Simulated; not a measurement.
# Er2In2Cl8, PBE: a self-consistent calculation at fixed positions

Program: an electronic-structure code (development build), plane waves with its own PAW datasets. The cell is a known structure type with other elements put in, then strained and with its atoms displaced. It was generated, and needn't be a real material.

## Input

Lengths are in Å, energies in eV and positions fractional. Keys for the starting density, mixing and convergence are left out.

```yaml
crystal:
  lattice:
    - [5.740308, -0.061023, 0.104909]
    - [-0.061023, 5.725449, -0.132164]
    - [0.197739, -0.249111, 10.830965]
  atoms:
    - { symbol: Er, position: [0.004407, 0.001473, 0.502218] }
    - { symbol: Er, position: [0.002327, 0.999067, 0.998505] }
    - { symbol: In, position: [0.000747, 0.501517, 0.254915] }
    - { symbol: In, position: [0.504085, 0.996978, 0.749456] }
    - { symbol: Cl, position: [0.227812, 0.274892, 0.379651] }
    - { symbol: Cl, position: [0.272098, 0.757692, 0.622008] }
    - { symbol: Cl, position: [0.762746, 0.730541, 0.370588] }
    - { symbol: Cl, position: [0.727528, 0.237159, 0.626304] }
    - { symbol: Cl, position: [0.246322, 0.736064, 0.122018] }
    - { symbol: Cl, position: [0.275441, 0.23162, 0.875309] }
    - { symbol: Cl, position: [0.766549, 0.272495, 0.127107] }
    - { symbol: Cl, position: [0.731357, 0.78009, 0.877451] }
kpoints:
  mp_grid: { grid: [3, 3, 2], shift: [0.0, 0.0, 0.5] }
magnetization:
  spin_polarized: false
scf:
  occupations: { method: fermi_dirac }
  lower_state_search: "off"
hamiltonian:
  pseudopotentials: { kind: paw }
  xc: pbe
basis:
  ecutwfc: 420
```

## Result

- Free energy: -44016.3478 eV per cell, -3668.0290 eV per atom (its zero depends on the PAW datasets)
- Energy extrapolated to zero smearing: -44015.8145 eV per cell
- Valence electrons: 126
- k-points at the start of the run: 9
- Spin: not polarised

Electrons near each atom are the smooth valence density's integral over a sphere (radii in Å: Er 1.40, In 1.40, Cl 1.28). The spheres may overlap, only waves up to 11 Å⁻¹ are summed, and the values aren't ionic charges.

| Atom | Electrons |
|---|---|
| Er 1 | 20.34 |
| Er 2 | 20.38 |
| In 3 | 11.85 |
| In 4 | 11.86 |
| Cl 5 | 6.35 |
| Cl 6 | 6.33 |
| Cl 7 | 6.39 |
| Cl 8 | 6.37 |
| Cl 9 | 6.30 |
| Cl 10 | 6.38 |
| Cl 11 | 6.36 |
| Cl 12 | 6.38 |

Long-wave Fourier components of the smooth valence density, as its integral over the cell times exp(-iG·r), in electrons:

| h k l | d, Å | Re | Im |
|---|---|---|---|
| 0 0 1 | 10.817 | -0.35 | 0.39 |
| 1 0 0 | 5.737 | 37.0 | -0.59 |
| 0 1 0 | 5.720 | 37.7 | 0.28 |
| 0 0 2 | 5.409 | 17.0 | 0.37 |
| 0 1 -1 | 5.154 | 0.99 | -24.3 |
| 1 0 1 | 5.145 | -0.74 | -23.3 |
| 1 0 -1 | 4.995 | -0.54 | 23.9 |
| 0 1 1 | 4.964 | 1.36 | 25.0 |
| 1 -1 0 | 4.092 | 15.0 | 0.61 |
| 0 1 -2 | 4.022 | 34.0 | -0.02 |
| 1 1 0 | 4.011 | 15.3 | -0.61 |
| 1 0 2 | 4.008 | 33.9 | -0.91 |
| 1 -1 1 | 3.903 | 0.02 | 0.04 |
| 1 0 -2 | 3.867 | 33.6 | -2.75 |

This state isn't known to be the ground state.
